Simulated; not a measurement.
# Sn3Lu, a composed functional: a self-consistent calculation at fixed positions

Program: an electronic-structure code (development build), plane waves with its own PAW datasets. The cell is a known structure type with other elements put in, at an estimated volume. It was generated, and needn't be a real material.

## Input

Lengths are in Å, energies in eV and positions fractional. Keys for the starting density, mixing and convergence are left out.

```yaml
crystal:
  lattice:
    - [4.59875, 0.0, 0.0]
    - [0.0, 4.59875, 0.0]
    - [0.0, 0.0, 4.59875]
  atoms:
    - { symbol: Sn, position: [0.0, 0.5, 0.5] }
    - { symbol: Sn, position: [0.5, 0.0, 0.5] }
    - { symbol: Sn, position: [0.5, 0.5, 0.0] }
    - { symbol: Lu, position: [0.0, 0.0, 0.0] }
kpoints:
  mp_grid: { grid: [2, 2, 2], shift: [0, 0, 0] }
magnetization:
  spin_polarized: false
scf:
  occupations: { method: fermi_dirac }
hamiltonian:
  pseudopotentials: { kind: paw }
  xc: { preset: r2scan0, exx: 0.282 }
basis:
  ecutwfc: 500
```

## Result

The hybrid ran on the mesh above. Its free energy and density were then corrected to a 4×4×4 mesh, by adding the change that an r2SCAN run showed between the two meshes.

- Free energy: -32855.1151 eV per cell, -8213.7788 eV per atom (its zero depends on the PAW datasets)
- Valence electrons: 67
- k-points at the start of the run: 4
- Spin: not polarised

Electrons near each atom are the smooth valence density's integral over a sphere (radii in Å: Sn 1.40, Lu 1.40). The spheres may overlap, only waves up to 11 Å⁻¹ are summed, and the values aren't ionic charges.

| Atom | Electrons |
|---|---|
| Sn 1 | 12.26 |
| Sn 2 | 12.26 |
| Sn 3 | 12.26 |
| Lu 4 | 22.77 |

Long-wave Fourier components of the smooth valence density, as its integral over the cell times exp(-iG·r), in electrons:

| h k l | d, Å | Re | Im |
|---|---|---|---|
| 0 0 1 | 4.599 | 9.92 | 0.00 |
| 0 1 0 | 4.599 | 9.92 | 0.00 |
| 1 0 0 | 4.599 | 9.92 | 0.00 |
| 0 1 1 | 3.252 | 9.12 | 0.00 |
| 0 1 -1 | 3.252 | 9.12 | 0.00 |
| 1 0 1 | 3.252 | 9.12 | 0.00 |
| 1 0 -1 | 3.252 | 9.12 | 0.00 |
| 1 1 0 | 3.252 | 9.12 | 0.00 |
| 1 -1 0 | 3.252 | 9.12 | 0.00 |
| 1 1 1 | 2.655 | 37.6 | 0.00 |
| 1 1 -1 | 2.655 | 37.6 | 0.00 |
| 1 -1 1 | 2.655 | 37.6 | 0.00 |
| 1 -1 -1 | 2.655 | 37.6 | 0.00 |
| 0 0 2 | 2.299 | 32.8 | 0.00 |

This state isn't known to be the ground state.
